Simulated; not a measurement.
# O6HfNa2H6, BLYP: a self-consistent calculation at fixed positions

Program: an electronic-structure code (development build), plane waves with its own PAW datasets. The cell is strained, with displaced atoms. It was generated, and needn't be a real material.

## Input

Lengths are in Å, energies in eV and positions fractional. Keys for the starting density, mixing and convergence are left out.

```yaml
crystal:
  lattice:
    - [3.080454, 1.777407, 4.858837]
    - [-3.079121, 1.777292, 4.858034]
    - [0.000567, -3.555705, 4.858803]
  atoms:
    - { symbol: O, position: [0.598058, 0.85012, 0.293007] }
    - { symbol: O, position: [0.294494, 0.585384, 0.879681] }
    - { symbol: O, position: [0.853341, 0.293228, 0.605886] }
    - { symbol: O, position: [0.408057, 0.110648, 0.731712] }
    - { symbol: O, position: [0.693568, 0.423524, 0.142509] }
    - { symbol: O, position: [0.127501, 0.716539, 0.411147] }
    - { symbol: Hf, position: [0.500996, 0.506034, 0.478585] }
    - { symbol: Na, position: [0.826203, 0.844976, 0.826114] }
    - { symbol: Na, position: [0.155082, 0.167558, 0.179686] }
    - { symbol: H, position: [0.651511, 0.933137, 0.362568] }
    - { symbol: H, position: [0.350817, 0.659991, 0.944046] }
    - { symbol: H, position: [0.930853, 0.384622, 0.630312] }
    - { symbol: H, position: [0.346301, 0.063349, 0.629553] }
    - { symbol: H, position: [0.61468, 0.374973, 0.066186] }
    - { symbol: H, position: [0.063815, 0.627688, 0.351575] }
kpoints:
  mp_grid: { grid: [4, 4, 4], shift: [0.5, 0.5, 0.5] }
magnetization:
  spin_polarized: false
scf:
  occupations: { method: fermi_dirac, width: 0.0581 }
  lower_state_search: "off"
hamiltonian:
  pseudopotentials: { kind: paw }
  xc: blyp
basis:
  ecutwfc: 420
```

## Result

- Free energy: -22244.8793 eV per cell, -1482.9920 eV per atom (its zero depends on the PAW datasets)
- Energy extrapolated to zero smearing: -22244.8793 eV per cell
- Valence electrons: 86
- k-points at the start of the run: 32
- Spin: not polarised

Electrons near each atom are the smooth valence density's integral over a sphere (radii in Å: O 0.95, Hf 1.40, Na 1.40, H 0.66). The spheres may overlap, only waves up to 11 Å⁻¹ are summed, and the values aren't ionic charges.

| Atom | Electrons |
|---|---|
| O 1 | 5.84 |
| O 2 | 5.84 |
| O 3 | 5.85 |
| O 4 | 5.75 |
| O 5 | 5.89 |
| O 6 | 5.80 |
| Hf 7 | 24.15 |
| Na 8 | 8.30 |
| Na 9 | 8.27 |
| H 10 | 0.95 |
| H 11 | 1.10 |
| H 12 | 1.06 |
| H 13 | 0.89 |
| H 14 | 0.97 |
| H 15 | 0.89 |

Long-wave Fourier components of the smooth valence density, as its integral over the cell times exp(-iG·r), in electrons:

| h k l | d, Å | Re | Im |
|---|---|---|---|
| 1 0 0 | 5.010 | -19.6 | 0.94 |
| 0 1 0 | 5.009 | -18.9 | 1.96 |
| 0 0 1 | 5.009 | -18.8 | -2.90 |
| 1 1 1 | 4.859 | -33.3 | -1.83 |
| 1 0 1 | 4.305 | 14.4 | 1.15 |
| 0 1 1 | 4.304 | 16.6 | 3.27 |
| 1 1 0 | 4.303 | 17.2 | -1.89 |
| 1 -1 0 | 3.080 | 18.3 | 1.18 |
| 1 0 -1 | 3.079 | 16.5 | -2.83 |
| 0 1 -1 | 3.079 | 16.2 | -4.98 |
| 2 1 1 | 3.009 | 6.90 | 0.54 |
| 1 1 2 | 3.009 | 7.75 | 4.71 |
| 1 2 1 | 3.008 | 7.52 | 0.17 |
| 1 -1 1 | 2.624 | -4.74 | -3.84 |

This state isn't known to be the ground state.
